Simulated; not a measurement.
# Bi2Mg2Ba, r2SCAN: a self-consistent calculation at fixed positions

Program: an electronic-structure code (development build), plane waves with its own PAW datasets. The cell is strained, with displaced atoms. It was generated, and needn't be a real material.

## Input

Lengths are in Å, energies in eV and positions fractional. Keys for the starting density, mixing and convergence are left out.

```yaml
crystal:
  lattice:
    - [2.441004, 4.238458, 0.008409]
    - [-2.532309, 4.291172, 0.064721]
    - [-0.095243, 0.071412, 8.23224]
  atoms:
    - { symbol: Bi, position: [0.319704, 0.369675, 0.26893] }
    - { symbol: Bi, position: [0.66324, 0.701868, 0.720685] }
    - { symbol: Mg, position: [0.311991, 0.337048, 0.623666] }
    - { symbol: Mg, position: [0.654147, 0.666976, 0.381036] }
    - { symbol: Ba, position: [0.975791, 0.033158, 0.008306] }
kpoints:
  mp_grid: { grid: [4, 4, 3], shift: [0.5, 0.0, 0.0] }
magnetization:
  spin_polarized: false
scf:
  occupations: { method: fermi_dirac }
  lower_state_search: "off"
hamiltonian:
  pseudopotentials: { kind: paw }
  xc: r2scan
basis:
  ecutwfc: 500
```

## Result

- Free energy: -34643.2032 eV per cell, -6928.6406 eV per atom (its zero depends on the PAW datasets)
- Energy extrapolated to zero smearing: -34643.2030 eV per cell
- Valence electrons: 60
- k-points at the start of the run: 24
- Spin: not polarised

Electrons near each atom are the smooth valence density's integral over a sphere (radii in Å: Bi 1.40, Mg 1.40, Ba 1.40). The spheres may overlap, only waves up to 11 Å⁻¹ are summed, and the values aren't ionic charges.

| Atom | Electrons |
|---|---|
| Bi 1 | 13.05 |
| Bi 2 | 13.06 |
| Mg 3 | 8.82 |
| Mg 4 | 8.83 |
| Ba 5 | 7.33 |

Long-wave Fourier components of the smooth valence density, as the integral over the cell of the density times exp(-iG·r), in electrons:

| h k l | d, Å | Re | Im |
|---|---|---|---|
| 0 0 1 | 8.230 | -9.31 | -0.37 |
| 0 1 0 | 4.335 | -13.5 | 1.42 |
| 1 1 0 | 4.264 | -13.9 | 0.87 |
| 1 0 0 | 4.256 | -12.3 | -0.52 |
| 0 0 2 | 4.115 | -14.1 | -1.90 |
| 0 1 1 | 3.881 | 4.31 | 1.30 |
| 1 1 1 | 3.812 | 19.6 | -3.33 |
| 1 0 -1 | 3.797 | 19.4 | 0.87 |
| 0 1 -1 | 3.791 | 19.1 | -5.47 |
| 1 0 1 | 3.764 | 3.63 | 0.45 |
| 1 1 -1 | 3.760 | 4.82 | 4.62 |
| 0 1 2 | 3.027 | 2.45 | -2.42 |
| 1 1 2 | 2.986 | 18.9 | -0.19 |
| 1 0 -2 | 2.975 | 18.1 | 2.45 |

This state isn't known to be the ground state.
